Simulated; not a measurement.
# ZnO6Ge, r2SCAN: a self-consistent calculation at fixed positions

Program: an electronic-structure code (development build), plane waves with its own PAW datasets. The cell is a known structure type with other elements put in, at an estimated volume. It was generated, and needn't be a real material.

## Input

Lengths are in Å, energies in eV and positions fractional. Keys for the starting density, mixing and convergence are left out.

```yaml
crystal:
  lattice:
    - [4.760901, 0.0, 0.0]
    - [-2.380451, 4.123063, 0.0]
    - [-2.380451, 1.374354, 4.198949]
  atoms:
    - { symbol: Zn, position: [0.5, 0.5, 0.5] }
    - { symbol: O, position: [0.421, 0.981, 0.249] }
    - { symbol: O, position: [0.019, 0.191, 0.249] }
    - { symbol: O, position: [0.809, 0.579, 0.249] }
    - { symbol: O, position: [0.579, 0.019, 0.751] }
    - { symbol: O, position: [0.981, 0.809, 0.751] }
    - { symbol: O, position: [0.191, 0.421, 0.751] }
    - { symbol: Ge, position: [0.0, 0.0, 0.0] }
kpoints:
  mp_grid: { grid: [5, 5, 4], shift: [0.0, 0.0, 0.0] }
magnetization:
  spin_polarized: false
scf:
  occupations: { method: gaussian, width: 0.013 }
  lower_state_search: "off"
hamiltonian:
  pseudopotentials: { kind: paw }
  xc: r2scan
basis:
  ecutwfc: 500
```

## Result

- Free energy: -11022.9068 eV per cell, -1377.8634 eV per atom (its zero depends on the PAW datasets)
- Energy extrapolated to zero smearing: -11022.9061 eV per cell
- Valence electrons: 62
- k-points at the start of the run: 51
- Spin: not polarised

Electrons near each atom are the smooth valence density's integral over a sphere (radii in Å: Zn 1.40, O 0.95, Ge 1.40). The spheres may overlap, only waves up to 11 Å⁻¹ are summed, and the values aren't ionic charges.

| Atom | Electrons |
|---|---|
| Zn 1 | 11.15 |
| O 2 | 5.47 |
| O 3 | 5.47 |
| O 4 | 5.47 |
| O 5 | 5.47 |
| O 6 | 5.47 |
| O 7 | 5.47 |
| Ge 8 | 15.51 |

Long-wave Fourier components of the smooth valence density, as its integral over the cell times exp(-iG·r), in electrons:

| h k l | d, Å | Re | Im |
|---|---|---|---|
| 0 0 1 | 4.199 | 1.61 | 0.00 |
| 0 1 0 | 3.918 | 6.13 | 0.00 |
| 1 0 0 | 3.918 | 6.13 | 0.00 |
| 1 -1 -1 | 3.918 | 6.13 | 0.00 |
| 0 1 1 | 3.450 | 15.9 | 0.00 |
| 1 0 -1 | 3.450 | 15.9 | 0.00 |
| 1 -1 0 | 3.450 | 15.9 | 0.00 |
| 0 1 -1 | 2.503 | 18.8 | 0.00 |
| 1 0 1 | 2.503 | 18.8 | 0.00 |
| 1 -1 -2 | 2.503 | 18.8 | 0.00 |
| 1 1 0 | 2.381 | 6.06 | 0.00 |
| 1 -2 -1 | 2.381 | 6.06 | 0.00 |
| 2 -1 -1 | 2.381 | 6.06 | 0.00 |
| 1 0 -2 | 2.150 | -2.20 | 0.00 |

This state isn't known to be the ground state.
